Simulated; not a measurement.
# S4GeHgCu2, r2SCAN +U: a self-consistent calculation at fixed positions

Program: an electronic-structure code (development build), plane waves with its own PAW datasets. The cell is strained, with displaced atoms. It was generated, and needn't be a real material.

## Input

Lengths are in Å, energies in eV and positions fractional. Keys for the starting density, mixing and convergence are left out.

```yaml
crystal:
  lattice:
    - [-0.038965, 5.576611, -0.076048]
    - [5.384847, -0.038965, -0.104055]
    - [2.772897, 2.841875, -5.560292]
  atoms:
    - { symbol: S, position: [0.423242, 0.328689, 0.708011] }
    - { symbol: S, position: [0.637248, 0.151546, 0.234572] }
    - { symbol: S, position: [0.899144, 0.86588, 0.673992] }
    - { symbol: S, position: [0.160785, 0.610844, 0.24767] }
    - { symbol: Ge, position: [0.537376, 0.500575, 0.035392] }
    - { symbol: Hg, position: [0.909275, 0.960475, 0.011384] }
    - { symbol: Cu, position: [0.720868, 0.186437, 0.552981] }
    - { symbol: Cu, position: [0.253755, 0.7639, 0.491853] }
kpoints:
  mp_grid: { grid: [4, 4, 4], shift: [0.0, 0.0, 0.5] }
magnetization:
  spin_polarized: true
scf:
  occupations: { method: fermi_dirac }
hamiltonian:
  pseudopotentials: { kind: paw }
  xc: r2scan
  hubbard:
    projectors: all-electron-ortho-atomic
    sites: [{ species: Cu, l: d, u_eff: 1.2 }, { species: S, l: p, u_eff: 0.0 }]
    v: [{ species: [Cu, S], l: [d, p], v: 1.03, r_cut: 2.304 }]
basis:
  ecutwfc: 500
```

## Result

- Free energy: -35016.1513 eV per cell, -4377.0189 eV per atom (its zero depends on the PAW datasets)
- Energy extrapolated to zero smearing: -35016.1464 eV per cell
- Valence electrons: 96
- k-points at the start of the run: 32
- Spin: collinear, with every site's spin moment under 0.01 μB

Electrons near each atom are the smooth valence density's integral over a sphere (radii in Å: S 1.32, Ge 1.40, Hg 1.40, Cu 1.40). The spheres may overlap, only waves up to 11 Å⁻¹ are summed, and the values aren't ionic charges.

| Atom | Electrons |
|---|---|
| S 1 | 5.57 |
| S 2 | 5.72 |
| S 3 | 5.70 |
| S 4 | 5.32 |
| Ge 5 | 13.18 |
| Hg 6 | 18.66 |
| Cu 7 | 19.28 |
| Cu 8 | 18.74 |

Long-wave Fourier components of the smooth valence density, as the integral over the cell of the density times exp(-iG·r), in electrons:

| h k l | d, Å | Re | Im |
|---|---|---|---|
| 0 0 1 | 5.466 | -7.75 | 0.40 |
| 1 0 1 | 5.022 | -0.69 | 12.7 |
| 1 0 0 | 4.912 | -2.04 | 11.3 |
| 0 1 1 | 4.902 | 2.61 | 6.10 |
| 0 1 0 | 4.757 | 12.1 | 3.88 |
| 1 -1 0 | 3.901 | -7.58 | 2.58 |
| 1 1 1 | 3.843 | -10.8 | -0.99 |
| 1 1 2 | 3.214 | 51.1 | -9.63 |
| 1 -1 -1 | 3.188 | 46.7 | -2.88 |
| 1 -1 1 | 3.163 | 49.4 | 3.84 |
| 1 0 2 | 3.089 | 14.3 | 9.90 |
| 1 1 0 | 3.078 | 46.4 | 24.2 |
| 0 1 2 | 3.072 | 0.50 | 6.32 |
| 1 0 -1 | 3.013 | 8.75 | 9.36 |

This state isn't known to be the ground state.
